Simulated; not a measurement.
# O6Se2Ag6N2, PBE: a self-consistent calculation at fixed positions

Program: an electronic-structure code (development build), plane waves with its own PAW datasets. The cell is strained, with displaced atoms. It was generated, and needn't be a real material.

## Input

Lengths are in Å, energies in eV and positions fractional. Keys for the starting density, mixing and convergence are left out.

```yaml
crystal:
  lattice:
    - [4.337656, 2.542034, 3.82682]
    - [-4.274131, 2.414828, 3.837889]
    - [-0.078401, -4.973996, 3.843396]
  atoms:
    - { symbol: O, position: [0.178419, 0.144246, 0.848703] }
    - { symbol: O, position: [0.845939, 0.190236, 0.141141] }
    - { symbol: O, position: [0.140654, 0.847432, 0.18576] }
    - { symbol: O, position: [0.34652, 0.644764, 0.683833] }
    - { symbol: O, position: [0.646573, 0.693687, 0.335603] }
    - { symbol: O, position: [0.686447, 0.355208, 0.637253] }
    - { symbol: Se, position: [0.993889, 0.998566, 0.013285] }
    - { symbol: Se, position: [0.493313, 0.496577, 0.498727] }
    - { symbol: Ag, position: [0.990401, 0.811402, 0.524144] }
    - { symbol: Ag, position: [0.521448, 0.98414, 0.837108] }
    - { symbol: Ag, position: [0.835443, 0.516957, 0.984118] }
    - { symbol: Ag, position: [0.023588, 0.339222, 0.484273] }
    - { symbol: Ag, position: [0.341478, 0.486703, 0.012176] }
    - { symbol: Ag, position: [0.486185, 0.016956, 0.340748] }
    - { symbol: "N", position: [0.84875, 0.857293, 0.846527] }
    - { symbol: "N", position: [0.355933, 0.351206, 0.351667] }
kpoints:
  mp_grid: { grid: [3, 3, 3], shift: [0.0, 0.0, 0.5] }
magnetization:
  spin_polarized: false
scf:
  occupations: { method: gaussian, width: 0.0132 }
  lower_state_search: "off"
hamiltonian:
  pseudopotentials: { kind: paw }
  xc: pbe
basis:
  ecutwfc: 420
```

## Result

- Free energy: -60638.7883 eV per cell, -3789.9243 eV per atom (its zero depends on the PAW datasets)
- Energy extrapolated to zero smearing: -60638.7883 eV per cell
- Valence electrons: 192
- k-points at the start of the run: 14
- Spin: not polarised

Electrons near each atom are the smooth valence density's integral over a sphere (radii in Å: O 0.95, Se 1.40, Ag 1.40, N 1.02). The spheres may overlap, only waves up to 11 Å⁻¹ are summed, and the values aren't ionic charges.

| Atom | Electrons |
|---|---|
| O 1 | 5.63 |
| O 2 | 5.70 |
| O 3 | 5.74 |
| O 4 | 5.66 |
| O 5 | 5.59 |
| O 6 | 5.70 |
| Se 7 | 17.30 |
| Se 8 | 17.16 |
| Ag 9 | 17.92 |
| Ag 10 | 17.93 |
| Ag 11 | 17.95 |
| Ag 12 | 17.91 |
| Ag 13 | 17.93 |
| Ag 14 | 17.96 |
| N 15 | 4.93 |
| N 16 | 5.06 |

Long-wave Fourier components of the smooth valence density, as its integral over the cell times exp(-iG·r), in electrons:

| h k l | d, Å | Re | Im |
|---|---|---|---|
| 1 0 0 | 6.303 | -0.32 | 0.02 |
| 0 0 1 | 6.262 | -0.13 | -0.05 |
| 0 1 0 | 6.203 | -2.62 | 1.57 |
| 0 1 1 | 4.585 | 3.76 | -0.72 |
| 1 1 0 | 4.548 | 0.54 | 3.67 |
| 1 0 1 | 4.532 | 2.62 | 3.58 |
| 1 0 -1 | 4.358 | 10.0 | 2.96 |
| 1 -1 0 | 4.304 | 8.74 | -0.12 |
| 0 1 -1 | 4.248 | 13.0 | 0.56 |
| 1 1 1 | 3.836 | 2.22 | -2.59 |
| 1 -1 -1 | 3.591 | 2.97 | 2.60 |
| 1 1 -1 | 3.541 | 4.06 | -1.21 |
| 1 -1 1 | 3.505 | 2.70 | 1.05 |
| 2 0 0 | 3.151 | 47.8 | 21.1 |

This state isn't known to be the ground state.
